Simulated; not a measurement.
# Ba2Cd2Sb2F2, a composed functional: a self-consistent calculation at fixed positions

Program: an electronic-structure code (development build), plane waves with its own PAW datasets. The cell is a known structure type with other elements put in, at an estimated volume, with no exact symmetry. It was generated, and needn't be a real material.

## Input

Lengths are in Å, energies in eV and positions fractional. Keys for the starting density, mixing and convergence are left out.

```yaml
crystal:
  lattice:
    - [4.70675946, -0.0480983, -0.13202967]
    - [-0.0480983, 4.51990381, -0.07312459]
    - [-0.28082865, -0.15553564, 9.98920719]
  atoms:
    - { symbol: Ba, position: [0.257482, 0.303849, 0.326144] }
    - { symbol: Ba, position: [0.744044, 0.763401, 0.638001] }
    - { symbol: Cd, position: [0.297367, 0.777092, 0.961796] }
    - { symbol: Cd, position: [0.776295, 0.207291, 0.996595] }
    - { symbol: Sb, position: [0.308172, 0.242078, 0.820058] }
    - { symbol: Sb, position: [0.758562, 0.762868, 0.201275] }
    - { symbol: F, position: [0.250071, 0.731061, 0.491789] }
    - { symbol: F, position: [0.690302, 0.237146, 0.4869] }
kpoints:
  mp_grid: { grid: [3, 3, 1], shift: [0, 0, 0] }
magnetization:
  spin_polarized: false
scf:
  occupations: { method: fermi_dirac }
hamiltonian:
  pseudopotentials: { kind: paw }
  xc:
    exchange: pbe
    correlation: pbe
    exx: { coeff: 0.357, omega: 0.127 }
basis:
  ecutwfc: 420
```

## Result

The hybrid ran on the mesh above. Its free energy and density were then corrected to a 4×4×2 mesh, by adding the change that a PBE run showed between the two meshes.

- Free energy: -43038.4558 eV per cell, -5379.8070 eV per atom (its zero depends on the PAW datasets)
- Valence electrons: 104
- k-points at the start of the run: 5
- Spin: not polarised

Electrons near each atom are the smooth valence density's integral over a sphere (radii in Å: Ba 1.40, Cd 1.40, Sb 1.40, F 0.96). The spheres may overlap, only waves up to 11 Å⁻¹ are summed, and the values aren't ionic charges.

| Atom | Electrons |
|---|---|
| Ba 1 | 7.35 |
| Ba 2 | 7.30 |
| Cd 3 | 18.79 |
| Cd 4 | 18.70 |
| Sb 5 | 13.31 |
| Sb 6 | 13.16 |
| F 7 | 6.75 |
| F 8 | 6.74 |

Long-wave Fourier components of the smooth valence density, as its integral over the cell times exp(-iG·r), in electrons:

| h k l | d, Å | Re | Im |
|---|---|---|---|
| 0 0 1 | 9.973 | 24.5 | 2.13 |
| 0 0 2 | 4.987 | 22.5 | 11.6 |
| 1 0 0 | 4.700 | -8.68 | 0.78 |
| 0 1 0 | 4.517 | 7.00 | 0.57 |
| 1 0 -1 | 4.348 | -15.7 | 4.42 |
| 0 1 -1 | 4.166 | -0.44 | -4.93 |
| 1 0 1 | 4.162 | 13.8 | -5.68 |
| 0 1 1 | 4.065 | 16.6 | -0.26 |
| 1 0 -2 | 3.521 | -28.3 | 6.56 |
| 0 1 -2 | 3.404 | -9.40 | -1.16 |
| 1 0 2 | 3.328 | 23.7 | -4.05 |
| 0 0 3 | 3.325 | 3.98 | 14.2 |
| 0 1 2 | 3.295 | 19.8 | -1.61 |
| 1 -1 0 | 3.294 | -12.3 | 4.79 |

This state isn't known to be the ground state.
